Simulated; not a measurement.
# Te4Br4Cl4, r2SCAN: a self-consistent calculation at fixed positions

Program: an electronic-structure code (development build), plane waves with its own PAW datasets. The cell is a known structure type with other elements put in, at an estimated volume. It was generated, and needn't be a real material.

## Input

Lengths are in Å, energies in eV and positions fractional. Keys for the starting density, mixing and convergence are left out.

```yaml
crystal:
  lattice:
    - [7.335682, 0.0, 0.0]
    - [0.0, 7.56224, 0.0]
    - [3.476644, 0.0, 7.378518]
  atoms:
    - { symbol: Te, position: [0.7758, 0.1308, 0.4414] }
    - { symbol: Te, position: [0.7242, 0.6308, 0.0586] }
    - { symbol: Te, position: [0.2242, 0.8692, 0.5586] }
    - { symbol: Te, position: [0.2758, 0.3692, 0.9414] }
    - { symbol: Br, position: [0.8575, 0.3006, 0.1181] }
    - { symbol: Br, position: [0.6425, 0.8006, 0.3819] }
    - { symbol: Br, position: [0.1425, 0.6994, 0.8819] }
    - { symbol: Br, position: [0.3575, 0.1994, 0.6181] }
    - { symbol: Cl, position: [0.767, 0.1026, 0.9163] }
    - { symbol: Cl, position: [0.733, 0.6026, 0.5837] }
    - { symbol: Cl, position: [0.233, 0.8974, 0.0837] }
    - { symbol: Cl, position: [0.267, 0.3974, 0.4163] }
kpoints:
  mp_grid: { grid: [3, 3, 3], shift: [0.5, 0.0, 0.0] }
magnetization:
  spin_polarized: false
scf:
  occupations: { method: fermi_dirac }
  lower_state_search: "off"
hamiltonian:
  pseudopotentials: { kind: paw }
  xc: r2scan
basis:
  ecutwfc: 500
```

## Result

- Free energy: -43477.7276 eV per cell, -3623.1440 eV per atom (its zero depends on the PAW datasets)
- Energy extrapolated to zero smearing: -43477.5257 eV per cell
- Valence electrons: 120
- k-points at the start of the run: 10
- Spin: not polarised

Electrons near each atom are the smooth valence density's integral over a sphere (radii in Å: Te 1.40, Br 1.40, Cl 1.28). The spheres may overlap, only waves up to 11 Å⁻¹ are summed, and the values aren't ionic charges.

| Atom | Electrons |
|---|---|
| Te 1 | 13.84 |
| Te 2 | 13.84 |
| Te 3 | 13.84 |
| Te 4 | 13.84 |
| Br 5 | 5.99 |
| Br 6 | 5.99 |
| Br 7 | 5.99 |
| Br 8 | 5.99 |
| Cl 9 | 6.11 |
| Cl 10 | 6.11 |
| Cl 11 | 6.11 |
| Cl 12 | 6.11 |

Long-wave Fourier components of the smooth valence density, as its integral over the cell times exp(-iG·r), in electrons:

| h k l | d, Å | Re | Im |
|---|---|---|---|
| 1 0 1 | 6.500 | 23.6 | 0.00 |
| 0 1 1 | 5.281 | -21.8 | 0.00 |
| 0 1 -1 | 5.281 | -21.8 | 0.00 |
| 1 1 0 | 4.988 | 3.53 | 0.00 |
| 1 -1 0 | 4.988 | 3.53 | 0.00 |
| 1 1 1 | 4.929 | -21.2 | 0.00 |
| 1 -1 1 | 4.929 | 21.2 | 0.00 |
| 1 0 -1 | 4.135 | -13.0 | 0.00 |
| 0 2 0 | 3.781 | -10.3 | 0.00 |
| 0 0 2 | 3.689 | 42.0 | 0.00 |
| 1 1 -1 | 3.628 | -4.81 | 0.00 |
| 1 -1 -1 | 3.628 | 4.81 | 0.00 |
| 1 1 2 | 3.561 | -30.7 | 0.00 |
| 1 -1 2 | 3.561 | -30.7 | 0.00 |

This state isn't known to be the ground state.
